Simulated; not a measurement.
# W4Zr2, r2SCAN with spin-orbit coupling: a self-consistent calculation at fixed positions

Program: an electronic-structure code (development build), plane waves with its own PAW datasets. The cell is strained, with displaced atoms. It was generated, and needn't be a real material.

## Input

Lengths are in Å, energies in eV and positions fractional. Keys for the starting density, mixing and convergence are left out.

```yaml
crystal:
  lattice:
    - [-0.099011, 3.845999, 3.906597]
    - [3.79652, -0.06311, 3.870696]
    - [3.804443, 3.818022, -0.071034]
  atoms:
    - { symbol: W, position: [0.626297, 0.670968, 0.597811] }
    - { symbol: W, position: [0.077779, 0.711581, 0.649857] }
    - { symbol: W, position: [0.605859, 0.626906, 0.114934] }
    - { symbol: W, position: [0.590928, 0.176658, 0.614879] }
    - { symbol: Zr, position: [0.900425, 0.041504, 0.004211] }
    - { symbol: Zr, position: [0.319664, 0.241123, 0.191487] }
kpoints:
  mp_grid: { grid: [4, 4, 4], shift: [0.0, 0.5, 0.5] }
magnetization:
  noncollinear: true
  spin_orbit: true
scf:
  occupations: { method: fermi_dirac }
hamiltonian:
  pseudopotentials: { kind: paw_fr }
  xc: r2scan
basis:
  ecutwfc: 500
```

## Result

- Free energy: -49869.9210 eV per cell, -8311.6535 eV per atom (its zero depends on the PAW datasets)
- Energy extrapolated to zero smearing: -49869.8382 eV per cell
- Valence electrons: 80
- k-points at the start of the run: 32
- Spin: spinor wavefunctions, with every site's spin moment under 0.01 μB

Electrons near each atom are the smooth valence density's integral over a sphere (radii in Å: W 1.40, Zr 1.40). The spheres may overlap, only waves up to 11 Å⁻¹ are summed, and the values aren't ionic charges.

| Atom | Electrons |
|---|---|
| W 1 | 12.60 |
| W 2 | 12.51 |
| W 3 | 12.59 |
| W 4 | 12.63 |
| Zr 5 | 10.14 |
| Zr 6 | 10.08 |

Long-wave Fourier components of the smooth valence density, as the integral over the cell of the density times exp(-iG·r), in electrons:

| h k l | d, Å | Re | Im |
|---|---|---|---|
| 1 0 0 | 4.542 | -11.8 | 11.9 |
| 0 0 1 | 4.497 | -2.95 | 6.20 |
| 0 1 0 | 4.486 | -1.29 | 6.59 |
| 1 1 1 | 4.389 | -6.82 | -1.58 |
| 1 1 0 | 3.923 | 1.67 | 5.78 |
| 1 0 1 | 3.863 | -0.24 | 5.08 |
| 0 1 1 | 3.848 | -4.85 | -3.34 |
| 1 0 -1 | 2.786 | 8.51 | -4.13 |
| 0 1 -1 | 2.765 | 9.56 | -5.30 |
| 1 -1 0 | 2.759 | 10.8 | -4.03 |
| 2 1 1 | 2.739 | 7.45 | 6.48 |
| 1 2 1 | 2.710 | 8.53 | 1.42 |
| 1 1 2 | 2.694 | 8.85 | -1.68 |
| 1 1 -1 | 2.377 | 9.71 | -8.47 |

This state isn't known to be the ground state.
